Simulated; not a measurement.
# DyCl6BaCs2, r2SCAN +U: a self-consistent calculation at fixed positions

Program: an electronic-structure code (development build), plane waves with its own PAW datasets. The cell is a known structure type with other elements put in, at an estimated volume. It was generated, and needn't be a real material.

## Input

Lengths are in Å, energies in eV and positions fractional. Keys for the starting density, mixing and convergence are left out.

```yaml
crystal:
  lattice:
    - [0.0, 5.39094527, 5.39094527]
    - [5.39094527, 0.0, 5.39094527]
    - [5.39094527, 5.39094527, 0.0]
  symmetry: { detect: false, time_reversal: true }
  atoms:
    - { symbol: Dy, position: [0.0, 0.0, 0.0] }
    - { symbol: Cl, position: [0.74954, 0.25046, 0.25046] }
    - { symbol: Cl, position: [0.25046, 0.74954, 0.25046] }
    - { symbol: Cl, position: [0.25046, 0.74954, 0.74954] }
    - { symbol: Cl, position: [0.74954, 0.25046, 0.74954] }
    - { symbol: Cl, position: [0.25046, 0.25046, 0.74954] }
    - { symbol: Cl, position: [0.74954, 0.74954, 0.25046] }
    - { symbol: Ba, position: [0.5, 0.5, 0.5] }
    - { symbol: Cs, position: [0.25, 0.25, 0.25] }
    - { symbol: Cs, position: [0.75, 0.75, 0.75] }
kpoints:
  mp_grid: { grid: [3, 3, 3], shift: [0.0, 0.0, 0.0] }
magnetization:
  spin_polarized: false
scf:
  occupations: { method: fermi_dirac }
hamiltonian:
  pseudopotentials: { kind: paw }
  xc: r2scan
  hubbard:
    projectors: all-electron-ortho-atomic
    sites: [{ species: Dy, l: f, u_eff: 4.09 }]
basis:
  ecutwfc: 500
```

## Result

- Free energy: -34473.9113 eV per cell, -3447.3911 eV per atom (its zero depends on the PAW datasets)
- Energy extrapolated to zero smearing: -34473.9111 eV per cell
- Valence electrons: 90
- k-points at the start of the run: 14
- Spin: not polarised

Electrons near each atom are the smooth valence density's integral over a sphere (radii in Å: Dy 1.40, Cl 1.28, Ba 1.40, Cs 1.40). The spheres may overlap, only waves up to 11 Å⁻¹ are summed, and the values aren't ionic charges.

| Atom | Electrons |
|---|---|
| Dy 1 | 18.03 |
| Cl 2 | 6.32 |
| Cl 3 | 6.32 |
| Cl 4 | 6.32 |
| Cl 5 | 6.32 |
| Cl 6 | 6.32 |
| Cl 7 | 6.32 |
| Ba 8 | 7.63 |
| Cs 9 | 6.66 |
| Cs 10 | 6.66 |

Eigenvalues of the Hubbard occupation matrices (for one spin):

- Dy 1 4f: 0.01 0.01 1.00 1.00 1.00 1.00 1.00

Long-wave Fourier components of the smooth valence density, as its integral over the cell times exp(-iG·r), in electrons:

| h k l | d, Å | Re | Im |
|---|---|---|---|
| 0 1 0 | 6.225 | 9.91 | 0.00 |
| 1 0 0 | 6.225 | 9.91 | 0.00 |
| 1 1 1 | 6.225 | 9.91 | 0.00 |
| 0 0 1 | 6.225 | 9.91 | 0.00 |
| 0 1 1 | 5.391 | 23.0 | 0.00 |
| 1 0 1 | 5.391 | 23.1 | 0.00 |
| 1 1 0 | 5.391 | 23.1 | 0.00 |
| 1 -1 0 | 3.812 | 19.1 | 0.00 |
| 1 2 1 | 3.812 | 19.1 | 0.00 |
| 2 1 1 | 3.812 | 19.1 | 0.00 |
| 0 1 -1 | 3.812 | 19.1 | 0.00 |
| 1 0 -1 | 3.812 | 19.1 | 0.00 |
| 1 1 2 | 3.812 | 19.1 | 0.00 |
| 0 2 1 | 3.251 | 9.52 | 0.00 |

This state isn't known to be the ground state.
